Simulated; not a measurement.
# Ag2Cd4Ga2S8, a composed functional: a self-consistent calculation at fixed positions

Program: an electronic-structure code (development build), plane waves with its own PAW datasets. The cell is a known structure type with other elements put in, at an estimated volume, with no exact symmetry. It was generated, and needn't be a real material.

## Input

Lengths are in Å, energies in eV and positions fractional. Keys for the starting density, mixing and convergence are left out.

```yaml
crystal:
  lattice:
    - [8.03605032, -0.0121393, 0.05795508]
    - [-0.01034966, 7.13336822, -0.10040433]
    - [0.0470035, -0.09551332, 6.63400131]
  atoms:
    - { symbol: Ag, position: [0.983452, 0.346821, 0.521319] }
    - { symbol: Ag, position: [0.506469, 0.666305, 0.000975] }
    - { symbol: Cd, position: [0.247806, 0.826678, 0.51398] }
    - { symbol: Cd, position: [0.242547, 0.170392, 0.018203] }
    - { symbol: Cd, position: [0.751877, 0.813836, 0.504113] }
    - { symbol: Cd, position: [0.757701, 0.178661, 0.001865] }
    - { symbol: Ga, position: [0.502599, 0.326067, 0.519939] }
    - { symbol: Ga, position: [0.000811, 0.683271, 0.014912] }
    - { symbol: S, position: [0.279122, 0.165197, 0.399958] }
    - { symbol: S, position: [0.224696, 0.823737, 0.893338] }
    - { symbol: S, position: [0.739583, 0.150766, 0.408198] }
    - { symbol: S, position: [0.750156, 0.832327, 0.896305] }
    - { symbol: S, position: [0.997884, 0.67801, 0.362309] }
    - { symbol: S, position: [0.499339, 0.315425, 0.872767] }
    - { symbol: S, position: [0.51668, 0.642542, 0.396602] }
    - { symbol: S, position: [0.998496, 0.35287, 0.899199] }
kpoints:
  mp_grid: { grid: [3, 3, 3], shift: [0.0, 0.0, 0.5] }
magnetization:
  spin_polarized: false
scf:
  occupations: { method: fermi_dirac }
  lower_state_search: "off"
hamiltonian:
  pseudopotentials: { kind: paw }
  xc: { exchange: r2scan, correlation: pbe }
basis:
  ecutwfc: 500
```

## Result

- Free energy: -63116.2668 eV per cell, -3944.7667 eV per atom (its zero depends on the PAW datasets)
- Energy extrapolated to zero smearing: -63116.2668 eV per cell
- Valence electrons: 192
- k-points at the start of the run: 14
- Spin: not polarised

Electrons near each atom are the smooth valence density's integral over a sphere (radii in Å: Ag 1.40, Cd 1.40, Ga 1.40, S 1.32). The spheres may overlap, only waves up to 11 Å⁻¹ are summed, and the values aren't ionic charges.

| Atom | Electrons |
|---|---|
| Ag 1 | 18.01 |
| Ag 2 | 18.05 |
| Cd 3 | 18.69 |
| Cd 4 | 18.71 |
| Cd 5 | 18.88 |
| Cd 6 | 18.75 |
| Ga 7 | 12.06 |
| Ga 8 | 12.10 |
| S 9 | 5.41 |
| S 10 | 5.46 |
| S 11 | 5.40 |
| S 12 | 5.43 |
| S 13 | 5.50 |
| S 14 | 5.45 |
| S 15 | 5.43 |
| S 16 | 5.46 |

Long-wave Fourier components of the smooth valence density, as the integral over the cell of the density times exp(-iG·r), in electrons:

| h k l | d, Å | Re | Im |
|---|---|---|---|
| 1 0 0 | 8.035 | 1.69 | 3.58 |
| 0 1 0 | 7.131 | 3.13 | 1.84 |
| 0 0 1 | 6.631 | 0.07 | 2.53 |
| 1 -1 0 | 5.341 | -0.25 | 2.76 |
| 1 1 0 | 5.327 | 0.36 | -8.96 |
| 1 0 1 | 5.151 | -7.28 | -2.10 |
| 1 0 -1 | 5.079 | -5.77 | -1.29 |
| 0 1 -1 | 4.927 | 0.35 | -10.9 |
| 0 1 1 | 4.789 | 3.45 | -13.7 |
| 1 -1 1 | 4.223 | 5.47 | 0.39 |
| 1 1 -1 | 4.177 | 5.12 | -4.04 |
| 1 1 1 | 4.129 | 7.28 | 1.70 |
| 1 -1 -1 | 4.098 | 8.99 | 6.64 |
| 2 0 0 | 4.018 | -12.2 | 0.49 |

This state isn't known to be the ground state.
